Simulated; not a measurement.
# TaSe5, r2SCAN: a self-consistent calculation at fixed positions

Program: an electronic-structure code (development build), plane waves with its own PAW datasets. The system is an isolated atom, molecule or cluster in a periodic box.

## Input

Lengths are in Å, energies in eV and positions fractional. Keys for the starting density, mixing and convergence are left out.

```yaml
crystal:
  lattice:
    - [10.530131, 0.0, 0.0]
    - [0.0, 11.301653, 0.0]
    - [0.0, 0.0, 12.137062]
  atoms:
    - { symbol: Ta, position: [0.446475032, 0.461234203, 0.491424469] }
    - { symbol: Se, position: [0.621892563, 0.583782935, 0.399206734] }
    - { symbol: Se, position: [0.639400305, 0.33598289, 0.543445737] }
    - { symbol: Se, position: [0.470552603, 0.345257221, 0.312856783] }
    - { symbol: Se, position: [0.379514787, 0.41527612, 0.687143217] }
    - { symbol: Se, position: [0.360599695, 0.66401711, 0.546737118] }
kpoints:
  mp_grid: { grid: [1, 1, 1], shift: [0.0, 0.0, 0.0] }
magnetization:
  spin_polarized: false
scf:
  occupations: { method: gaussian, width: 0.0408 }
  lower_state_search: "off"
hamiltonian:
  pseudopotentials: { kind: paw }
  xc: r2scan
total_charge: -1
basis:
  ecutwfc: 500
```

## Result

- Free energy: -37335.3526 eV per cell, -6222.5588 eV per atom (its zero depends on the PAW datasets)
- Energy extrapolated to zero smearing: -37335.3297 eV per cell
- Valence electrons: 94
- k-points at the start of the run: 1
- Spin: not polarised

Electrons near each atom are the smooth valence density's integral over a sphere (radii in Å: Ta 1.40, Se 1.40). The spheres may overlap, only waves up to 11 Å⁻¹ are summed, and the values aren't ionic charges.

| Atom | Electrons |
|---|---|
| Ta 1 | 11.05 |
| Se 2 | 14.80 |
| Se 3 | 14.81 |
| Se 4 | 14.86 |
| Se 5 | 14.86 |
| Se 6 | 14.84 |

Long-wave Fourier components of the smooth valence density, as its integral over the cell times exp(-iG·r), in electrons:

| h k l | d, Å | Re | Im |
|---|---|---|---|
| 0 0 1 | 12.137 | -67.1 | -1.12 |
| 0 1 0 | 11.302 | -63.6 | -15.9 |
| 1 0 0 | 10.530 | -69.1 | -6.80 |
| 0 1 1 | 8.271 | 44.7 | 4.20 |
| 0 1 -1 | 8.271 | 45.4 | 4.64 |
| 1 0 1 | 7.954 | 61.3 | 5.51 |
| 1 0 -1 | 7.954 | 34.8 | -4.85 |
| 1 1 0 | 7.704 | 53.6 | 20.0 |
| 1 -1 0 | 7.704 | 41.2 | -9.81 |
| 1 1 1 | 6.505 | -52.4 | -1.56 |
| 1 1 -1 | 6.505 | -35.3 | -8.65 |
| 1 -1 1 | 6.505 | -37.2 | -3.40 |
| 1 -1 -1 | 6.505 | -7.42 | 12.6 |
| 0 0 2 | 6.069 | 18.7 | -0.66 |

This state isn't known to be the ground state.
